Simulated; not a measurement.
# Ga4Sc2, PBE: a self-consistent calculation at fixed positions

Program: an electronic-structure code (development build), plane waves with its own PAW datasets. The cell matches entry 1523235 of the Crystallography Open Database, at 1.035 times its volume per atom.

## Input

Lengths are in Å, energies in eV and positions fractional. Keys for the starting density, mixing and convergence are left out.

```yaml
crystal:
  lattice:
    - [-2.094045, 3.345414, 4.002964]
    - [4.18809, 0.0, 0.0]
    - [2.094045, 3.345414, -4.002964]
  atoms:
    - { symbol: Ga, position: [0.202, 0.159, 0.884] }
    - { symbol: Ga, position: [0.616, 0.159, 0.298] }
    - { symbol: Ga, position: [0.798, 0.841, 0.116] }
    - { symbol: Ga, position: [0.384, 0.841, 0.702] }
    - { symbol: Sc, position: [0.807, 0.557, 0.693] }
    - { symbol: Sc, position: [0.193, 0.443, 0.307] }
kpoints:
  mp_grid: { grid: [4, 5, 4], shift: [0.5, 0.0, 0.5] }
magnetization:
  spin_polarized: false
scf:
  occupations: { method: gaussian, width: 0.1294 }
  lower_state_search: "off"
hamiltonian:
  pseudopotentials: { kind: paw }
  xc: pbe
basis:
  ecutwfc: 420
```

## Result

- Free energy: -19407.0605 eV per cell, -3234.5101 eV per atom (its zero depends on the PAW datasets)
- Energy extrapolated to zero smearing: -19407.0447 eV per cell
- Valence electrons: 74
- k-points at the start of the run: 26
- Spin: not polarised

Electrons near each atom are the smooth valence density's integral over a sphere (radii in Å: Ga 1.40, Sc 1.40). The spheres may overlap, only waves up to 11 Å⁻¹ are summed, and the values aren't ionic charges.

| Atom | Electrons |
|---|---|
| Ga 1 | 12.20 |
| Ga 2 | 12.20 |
| Ga 3 | 12.20 |
| Ga 4 | 12.20 |
| Sc 5 | 9.47 |
| Sc 6 | 9.47 |

Long-wave Fourier components of the smooth valence density, as its integral over the cell times exp(-iG·r), in electrons:

| h k l | d, Å | Re | Im |
|---|---|---|---|
| 0 0 1 | 5.134 | 3.90 | 0.00 |
| 1 0 0 | 5.134 | -3.90 | 0.00 |
| 1 0 -1 | 4.003 | -5.56 | 0.00 |
| 0 1 0 | 3.711 | 8.01 | 0.00 |
| 1 -1 -1 | 3.711 | 8.00 | 0.00 |
| 1 0 1 | 3.345 | 19.3 | 0.00 |
| 1 -1 -2 | 2.656 | 15.6 | 0.00 |
| 0 1 -1 | 2.656 | 15.6 | 0.00 |
| 1 1 0 | 2.656 | -15.6 | 0.00 |
| 2 -1 -1 | 2.656 | -15.6 | 0.00 |
| 0 0 2 | 2.567 | -19.9 | 0.00 |
| 2 0 0 | 2.567 | -19.9 | 0.00 |
| 0 1 2 | 2.485 | 24.8 | 0.00 |
| 1 1 1 | 2.485 | 24.8 | 0.00 |

This state isn't known to be the ground state.
